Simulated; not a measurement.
# Zn2Hg2, r2SCAN: a self-consistent calculation at fixed positions

Program: an electronic-structure code (development build), plane waves with its own PAW datasets. The cell is a known structure type with other elements put in, at an estimated volume, with no exact symmetry. It was generated, and needn't be a real material.

## Input

Lengths are in Å, energies in eV and positions fractional. Keys for the starting density, mixing and convergence are left out.

```yaml
crystal:
  lattice:
    - [2.00752718, 3.45762571, 0.051048]
    - [-2.08963216, 3.50502914, 0.03768592]
    - [0.02140458, 0.08206891, 6.03813759]
  atoms:
    - { symbol: Zn, position: [0.330683, 0.334998, 0.998463] }
    - { symbol: Zn, position: [0.660131, 0.670425, 0.503981] }
    - { symbol: Hg, position: [0.338152, 0.343689, 0.386441] }
    - { symbol: Hg, position: [0.667801, 0.665204, 0.88457] }
kpoints:
  mp_grid: { grid: [5, 5, 3], shift: [0.0, 0.5, 0.5] }
magnetization:
  spin_polarized: false
scf:
  occupations: { method: fermi_dirac }
  lower_state_search: "off"
hamiltonian:
  pseudopotentials: { kind: paw }
  xc: r2scan
basis:
  ecutwfc: 500
```

## Result

- Free energy: -34304.4866 eV per cell, -8576.1216 eV per atom (its zero depends on the PAW datasets)
- Energy extrapolated to zero smearing: -34304.4568 eV per cell
- Valence electrons: 64
- k-points at the start of the run: 38
- Spin: not polarised

Electrons near each atom are the smooth valence density's integral over a sphere (radii in Å: Zn 1.40, Hg 1.40). The spheres may overlap, only waves up to 11 Å⁻¹ are summed, and the values aren't ionic charges.

| Atom | Electrons |
|---|---|
| Zn 1 | 11.66 |
| Zn 2 | 11.70 |
| Hg 3 | 18.86 |
| Hg 4 | 18.89 |

Long-wave Fourier components of the smooth valence density, as its integral over the cell times exp(-iG·r), in electrons:

| h k l | d, Å | Re | Im |
|---|---|---|---|
| 0 0 1 | 6.037 | -0.13 | 0.53 |
| 0 1 0 | 3.567 | -24.1 | 0.57 |
| 1 0 0 | 3.494 | -23.5 | 0.00 |
| 1 1 0 | 3.480 | -21.7 | 0.49 |
| 0 1 1 | 3.081 | -14.1 | 1.57 |
| 0 1 -1 | 3.061 | 14.5 | 1.16 |
| 1 0 1 | 3.050 | -13.7 | 1.81 |
| 1 1 1 | 3.050 | 14.0 | -3.02 |
| 0 0 2 | 3.018 | 20.2 | 24.6 |
| 1 0 -1 | 2.999 | 15.0 | 1.60 |
| 1 1 -1 | 2.981 | -15.6 | -1.13 |
| 0 1 2 | 2.312 | -8.27 | -9.98 |
| 1 1 2 | 2.311 | -8.99 | -8.32 |
| 1 0 2 | 2.307 | -8.33 | -9.85 |

This state isn't known to be the ground state.
